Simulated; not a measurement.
# Li2B2H4, PBE: a self-consistent calculation at fixed positions

Program: an electronic-structure code (development build), plane waves with its own PAW datasets. The cell is a known structure type with other elements put in, then strained and with its atoms displaced. It was generated, and needn't be a real material.

## Input

Lengths are in Å, energies in eV and positions fractional. Keys for the starting density, mixing and convergence are left out.

```yaml
crystal:
  lattice:
    - [0.023436, 4.058014, -0.000861]
    - [4.006489, 0.023436, 0.026493]
    - [1.994408, 2.041393, -3.170312]
  atoms:
    - { symbol: Li, position: [0.492322, 0.497005, 0.99634] }
    - { symbol: Li, position: [0.246358, 0.779516, 0.483213] }
    - { symbol: B, position: [0.987975, 0.993882, 0.983768] }
    - { symbol: B, position: [0.751696, 0.258031, 0.51737] }
    - { symbol: H, position: [0.383911, 0.34053, 0.73854] }
    - { symbol: H, position: [0.619468, 0.098053, 0.332609] }
    - { symbol: H, position: [0.877924, 0.00089, 0.730017] }
    - { symbol: H, position: [0.034811, 0.683042, 0.252055] }
kpoints:
  mp_grid: { grid: [5, 5, 6], shift: [0.5, 0.5, 0.0] }
magnetization:
  spin_polarized: false
scf:
  occupations: { method: fermi_dirac }
  lower_state_search: "off"
hamiltonian:
  pseudopotentials: { kind: paw }
  xc: pbe
basis:
  ecutwfc: 420
```

## Result

- Free energy: -779.0511 eV per cell, -97.3814 eV per atom (its zero depends on the PAW datasets)
- Energy extrapolated to zero smearing: -779.0204 eV per cell
- Valence electrons: 16
- k-points at the start of the run: 76
- Spin: not polarised

Electrons near each atom are the smooth valence density's integral over a sphere (radii in Å: Li 1.40, B 1.15, H 0.66). The spheres may overlap, only waves up to 11 Å⁻¹ are summed, and the values aren't ionic charges.

| Atom | Electrons |
|---|---|
| Li 1 | 3.06 |
| Li 2 | 3.24 |
| B 3 | 2.81 |
| B 4 | 2.85 |
| H 5 | 0.70 |
| H 6 | 0.68 |
| H 7 | 0.82 |
| H 8 | 0.75 |

Long-wave Fourier components of the smooth valence density, as its integral over the cell times exp(-iG·r), in electrons:

| h k l | d, Å | Re | Im |
|---|---|---|---|
| 1 0 1 | 3.423 | -0.33 | -0.02 |
| 1 0 0 | 3.421 | -0.15 | 0.00 |
| 0 1 0 | 3.411 | 0.57 | -0.03 |
| 0 1 1 | 3.371 | 0.26 | 0.04 |
| 0 0 1 | 3.183 | -0.47 | 0.24 |
| 1 1 1 | 2.868 | 0.10 | 0.97 |
| 1 -1 0 | 2.834 | 0.06 | -0.49 |
| 1 1 0 | 2.140 | 4.35 | 1.60 |
| 1 -1 1 | 2.127 | 3.80 | 1.95 |
| 1 1 2 | 2.121 | 3.74 | -1.38 |
| 1 -1 -1 | 2.107 | 4.79 | -1.29 |
| 2 0 1 | 2.029 | 2.38 | 0.20 |
| 0 2 1 | 2.003 | 2.55 | 0.37 |
| 0 1 -1 | 1.885 | -2.24 | -0.90 |

This state isn't known to be the ground state.
